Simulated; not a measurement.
# Tl2C2, a composed functional: a self-consistent calculation at fixed positions

Program: an electronic-structure code (development build), plane waves with its own PAW datasets. The cell is a slab in vacuum. It was generated, and needn't be a real material.

## Input

Lengths are in Å, energies in eV and positions fractional. Keys for the starting density, mixing and convergence are left out.

```yaml
crystal:
  lattice:
    - [3.970065, 0.0, 0.0]
    - [-0.020552, -4.042259, 0.0]
    - [0.0, 0.0, 22.2901646]
  atoms:
    - { symbol: Tl, position: [0.097126, 0.983434, 0.4606379] }
    - { symbol: Tl, position: [0.059339, 0.949033, 0.61866589] }
    - { symbol: C, position: [0.577593, 0.493462, 0.38133411] }
    - { symbol: C, position: [0.527994, 0.469573, 0.54834507] }
kpoints:
  mp_grid: { grid: [5, 5, 1], shift: [0.5, 0.5, 0.0] }
magnetization:
  spin_polarized: false
scf:
  occupations: { method: fermi_dirac, width: 0.0761 }
  lower_state_search: "off"
hamiltonian:
  pseudopotentials: { kind: paw }
  xc: { exchange: slater, correlation: pbe }
efield:
  axis: 3
  dipole_correction: true
basis:
  ecutwfc: 420
```

## Result

- Free energy: -22560.2220 eV per cell, -5640.0555 eV per atom (its zero depends on the PAW datasets)
- Energy extrapolated to zero smearing: -22560.1624 eV per cell
- Valence electrons: 34
- k-points at the start of the run: 13
- Spin: not polarised

Electrons near each atom are the smooth valence density's integral over a sphere (radii in Å: Tl 1.40, C 1.06). The spheres may overlap, only waves up to 11 Å⁻¹ are summed, and the values aren't ionic charges.

| Atom | Electrons |
|---|---|
| Tl 1 | 11.04 |
| Tl 2 | 11.09 |
| C 3 | 2.82 |
| C 4 | 2.88 |

Long-wave Fourier components of the smooth valence density, as its integral over the cell times exp(-iG·r), in electrons:

| h k l | d, Å | Re | Im |
|---|---|---|---|
| 0 0 1 | 22.290 | -28.5 | 4.03 |
| 0 0 2 | 11.145 | 15.3 | -4.82 |
| 0 0 3 | 7.430 | -1.41 | 1.39 |
| 0 0 4 | 5.572 | -6.70 | 4.43 |
| 0 0 5 | 4.458 | 7.11 | -9.49 |
| 0 1 0 | 4.042 | 11.7 | 3.05 |
| 0 1 1 | 3.977 | -11.5 | 2.21 |
| 0 1 -1 | 3.977 | -8.34 | -6.84 |
| 1 0 0 | 3.970 | 10.1 | -6.42 |
| 1 0 1 | 3.909 | -6.80 | 10.2 |
| 1 0 -1 | 3.909 | -10.1 | 1.20 |
| 0 1 2 | 3.800 | 7.69 | -4.57 |
| 0 1 -2 | 3.800 | 3.58 | 5.68 |
| 1 0 2 | 3.740 | 2.58 | -9.27 |

This state isn't known to be the ground state.
